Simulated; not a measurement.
# In2Te4Rb2, PBE: a self-consistent calculation at fixed positions

Program: an electronic-structure code (development build), plane waves with its own PAW datasets. The cell is a known structure type with other elements put in, then strained and with its atoms displaced. It was generated, and needn't be a real material.

## Input

Lengths are in Å, energies in eV and positions fractional. Keys for the starting density, mixing and convergence are left out.

```yaml
crystal:
  lattice:
    - [-4.352138, 4.415939, 3.750791]
    - [4.414107, -4.406143, 3.810942]
    - [4.289785, 4.34379, -3.739497]
  atoms:
    - { symbol: In, position: [0.770773, 0.252048, 0.491786] }
    - { symbol: In, position: [0.233318, 0.700858, 0.456745] }
    - { symbol: Te, position: [0.701571, 0.207023, 0.856429] }
    - { symbol: Te, position: [0.173518, 0.295431, 0.502488] }
    - { symbol: Te, position: [0.298705, 0.822148, 0.181115] }
    - { symbol: Te, position: [0.779837, 0.671218, 0.491132] }
    - { symbol: Rb, position: [0.256568, 0.236992, 0.017813] }
    - { symbol: Rb, position: [0.780827, 0.761573, 0.019805] }
kpoints:
  mp_grid: { grid: [3, 3, 3], shift: [0.0, 0.5, 0.0] }
magnetization:
  spin_polarized: false
scf:
  occupations: { method: gaussian, width: 0.0295 }
  lower_state_search: "off"
hamiltonian:
  pseudopotentials: { kind: paw }
  xc: pbe
basis:
  ecutwfc: 420
```

## Result

- Free energy: -45654.2927 eV per cell, -5706.7866 eV per atom (its zero depends on the PAW datasets)
- Energy extrapolated to zero smearing: -45654.2927 eV per cell
- Valence electrons: 108
- k-points at the start of the run: 14
- Spin: not polarised

Electrons near each atom are the smooth valence density's integral over a sphere (radii in Å: In 1.40, Te 1.40, Rb 1.40). The spheres may overlap, only waves up to 11 Å⁻¹ are summed, and the values aren't ionic charges.

| Atom | Electrons |
|---|---|
| In 1 | 11.37 |
| In 2 | 11.45 |
| Te 3 | 14.09 |
| Te 4 | 14.11 |
| Te 5 | 14.26 |
| Te 6 | 14.07 |
| Rb 7 | 7.47 |
| Rb 8 | 7.48 |

Long-wave Fourier components of the smooth valence density, as the integral over the cell of the density times exp(-iG·r), in electrons:

| h k l | d, Å | Re | Im |
|---|---|---|---|
| 1 -1 0 | 6.218 | -14.5 | 0.09 |
| 0 0 1 | 6.130 | -20.8 | -7.41 |
| 0 1 0 | 5.755 | -3.09 | -2.49 |
| 1 0 0 | 5.731 | 4.26 | 1.28 |
| 0 1 -1 | 5.716 | -5.17 | 0.38 |
| 1 0 -1 | 5.662 | 8.77 | 0.86 |
| 1 -1 1 | 4.380 | -1.79 | -3.60 |
| 1 -1 -1 | 4.351 | 1.10 | -8.71 |
| 1 1 -1 | 3.780 | 15.0 | 6.12 |
| 1 -2 0 | 3.499 | -23.6 | -1.51 |
| 1 -2 1 | 3.498 | 30.0 | 0.12 |
| 2 -1 0 | 3.483 | 22.9 | 4.06 |
| 1 0 1 | 3.473 | -29.5 | 0.63 |
| 0 1 1 | 3.471 | 34.1 | -1.94 |

This state isn't known to be the ground state.
